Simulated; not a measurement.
# Sr2Se2Br2, PBE with spin-orbit coupling: a self-consistent calculation at fixed positions

Program: an electronic-structure code (development build), plane waves with its own PAW datasets. The cell is a known structure type with other elements put in, at an estimated volume, with no exact symmetry. It was generated, and needn't be a real material.

## Input

Lengths are in Å, energies in eV and positions fractional. Keys for the starting density, mixing and convergence are left out.

```yaml
crystal:
  lattice:
    - [4.46686717, 0.06969423, 0.06368305]
    - [0.06969423, 4.46838988, -0.03588383]
    - [0.10739357, -0.06051314, 7.78227176]
  atoms:
    - { symbol: Sr, position: [0.242022, 0.274845, 0.172309] }
    - { symbol: Sr, position: [0.759794, 0.675821, 0.841355] }
    - { symbol: Se, position: [0.753182, 0.241915, 0.031001] }
    - { symbol: Se, position: [0.301166, 0.759296, 0.01219] }
    - { symbol: Br, position: [0.203858, 0.139524, 0.647318] }
    - { symbol: Br, position: [0.793022, 0.802223, 0.332593] }
kpoints:
  mp_grid: { grid: [4, 4, 3], shift: [0.5, 0.5, 0.0] }
magnetization:
  noncollinear: true
  spin_orbit: true
scf:
  occupations: { method: fermi_dirac, width: 0.1074 }
hamiltonian:
  pseudopotentials: { kind: paw_fr }
  xc: pbe
basis:
  ecutwfc: 420
```

## Result

- Free energy: -23597.5829 eV per cell, -3932.9305 eV per atom (its zero depends on the PAW datasets)
- Energy extrapolated to zero smearing: -23597.4944 eV per cell
- Valence electrons: 66
- k-points at the start of the run: 24
- Spin: spinor wavefunctions, with every site's spin moment under 0.01 μB

Electrons near each atom are the smooth valence density's integral over a sphere (radii in Å: Sr 1.40, Se 1.40, Br 1.40). The spheres may overlap, only waves up to 11 Å⁻¹ are summed, and the values aren't ionic charges.

| Atom | Electrons |
|---|---|
| Sr 1 | 8.56 |
| Sr 2 | 8.42 |
| Se 3 | 15.40 |
| Se 4 | 15.37 |
| Br 5 | 6.02 |
| Br 6 | 6.04 |

Long-wave Fourier components of the smooth valence density, as its integral over the cell times exp(-iG·r), in electrons:

| h k l | d, Å | Re | Im |
|---|---|---|---|
| 0 0 1 | 7.779 | 31.6 | -4.85 |
| 0 1 0 | 4.466 | 1.98 | 0.16 |
| 1 0 0 | 4.464 | -0.52 | 0.62 |
| 1 0 1 | 3.920 | -6.79 | 1.58 |
| 0 1 -1 | 3.901 | 2.28 | 0.91 |
| 0 0 2 | 3.890 | 15.0 | -6.63 |
| 0 1 1 | 3.846 | -8.08 | -0.35 |
| 1 0 -1 | 3.825 | -2.52 | 0.97 |
| 1 1 0 | 3.208 | 7.96 | -6.20 |
| 1 -1 0 | 3.109 | -7.26 | 1.24 |
| 1 1 1 | 2.975 | 23.3 | -5.48 |
| 1 0 2 | 2.975 | -14.6 | 0.30 |
| 0 1 -2 | 2.957 | 15.7 | 3.33 |
| 1 1 -1 | 2.957 | 13.4 | -2.23 |

This state isn't known to be the ground state.
